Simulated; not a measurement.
# Br2F5NRb2Sb2, r2SCAN: a self-consistent calculation at fixed positions

Program: an electronic-structure code (development build), plane waves with its own PAW datasets. The cell is a crystal's, with a point defect. It was generated, and needn't be a real material.

## Input

Lengths are in Å, energies in eV and positions fractional. Keys for the starting density, mixing and convergence are left out.

```yaml
crystal:
  lattice:
    - [7.535165, 0.290443, 0.026483]
    - [-0.864168, 4.223927, -0.065069]
    - [-3.030584, -2.606226, 7.96875]
  atoms:
    - { symbol: Br, position: [0.754412, 0.406478, 0.040926] }
    - { symbol: Br, position: [0.210303, 0.569678, 0.918866] }
    - { symbol: F, position: [0.425028, 0.429191, 0.29271] }
    - { symbol: "N", position: [0.549627, 0.669119, 0.697168] }
    - { symbol: Rb, position: [0.670858, 0.991099, 0.364768] }
    - { symbol: Rb, position: [0.299492, 0.991243, 0.694532] }
    - { symbol: Sb, position: [0.16526, 0.3366, 0.223835] }
    - { symbol: Sb, position: [0.860222, 0.724248, 0.807053] }
    - { symbol: F, position: [0.158288, 0.280467, 0.443688] }
    - { symbol: F, position: [0.917599, 0.724381, 0.608883] }
    - { symbol: F, position: [0.239671, 0.735085, 0.299527] }
    - { symbol: F, position: [0.756638, 0.208268, 0.67045] }
kpoints:
  mp_grid: { grid: [3, 5, 3], shift: [0.5, 0.0, 0.0] }
magnetization:
  spin_polarized: false
scf:
  occupations: { method: methfessel_paxton, width: 0.1159 }
  lower_state_search: "off"
hamiltonian:
  pseudopotentials: { kind: paw }
  xc: r2scan
basis:
  ecutwfc: 500
```

## Result

- Free energy: -29574.3803 eV per cell, -2464.5317 eV per atom (its zero depends on the PAW datasets)
- Energy extrapolated to zero smearing: -29574.3765 eV per cell
- Valence electrons: 102
- k-points at the start of the run: 23
- Spin: not polarised

Electrons near each atom are the smooth valence density's integral over a sphere (radii in Å: Br 1.40, F 0.96, N 1.02, Rb 1.40, Sb 1.40). The spheres may overlap, only waves up to 11 Å⁻¹ are summed, and the values aren't ionic charges.

| Atom | Electrons |
|---|---|
| Br 1 | 6.08 |
| Br 2 | 6.14 |
| F 3 | 6.89 |
| N 4 | 4.42 |
| Rb 5 | 7.49 |
| Rb 6 | 7.53 |
| Sb 7 | 14.65 |
| Sb 8 | 13.09 |
| F 9 | 6.72 |
| F 10 | 6.76 |
| F 11 | 7.03 |
| F 12 | 6.72 |

Long-wave Fourier components of the smooth valence density, as its integral over the cell times exp(-iG·r), in electrons:

| h k l | d, Å | Re | Im |
|---|---|---|---|
| 0 0 1 | 7.942 | -9.76 | 1.81 |
| 1 0 0 | 6.814 | 10.5 | -5.38 |
| 1 0 -1 | 6.660 | 28.4 | -3.78 |
| 1 0 1 | 4.375 | -21.6 | 7.95 |
| 1 0 -2 | 4.254 | -3.10 | 9.12 |
| 0 1 -1 | 4.166 | 10.7 | -6.47 |
| 0 1 0 | 4.043 | -12.0 | 2.53 |
| 1 -1 0 | 3.973 | 6.23 | 4.45 |
| 0 0 2 | 3.971 | -27.5 | 3.81 |
| 2 0 -1 | 3.719 | 20.5 | -0.14 |
| 1 -1 1 | 3.660 | 20.1 | -6.42 |
| 1 1 -1 | 3.457 | -2.19 | -0.37 |
| 1 -1 -1 | 3.455 | -24.4 | -2.38 |
| 0 1 -2 | 3.414 | 8.58 | -3.74 |

This state isn't known to be the ground state.
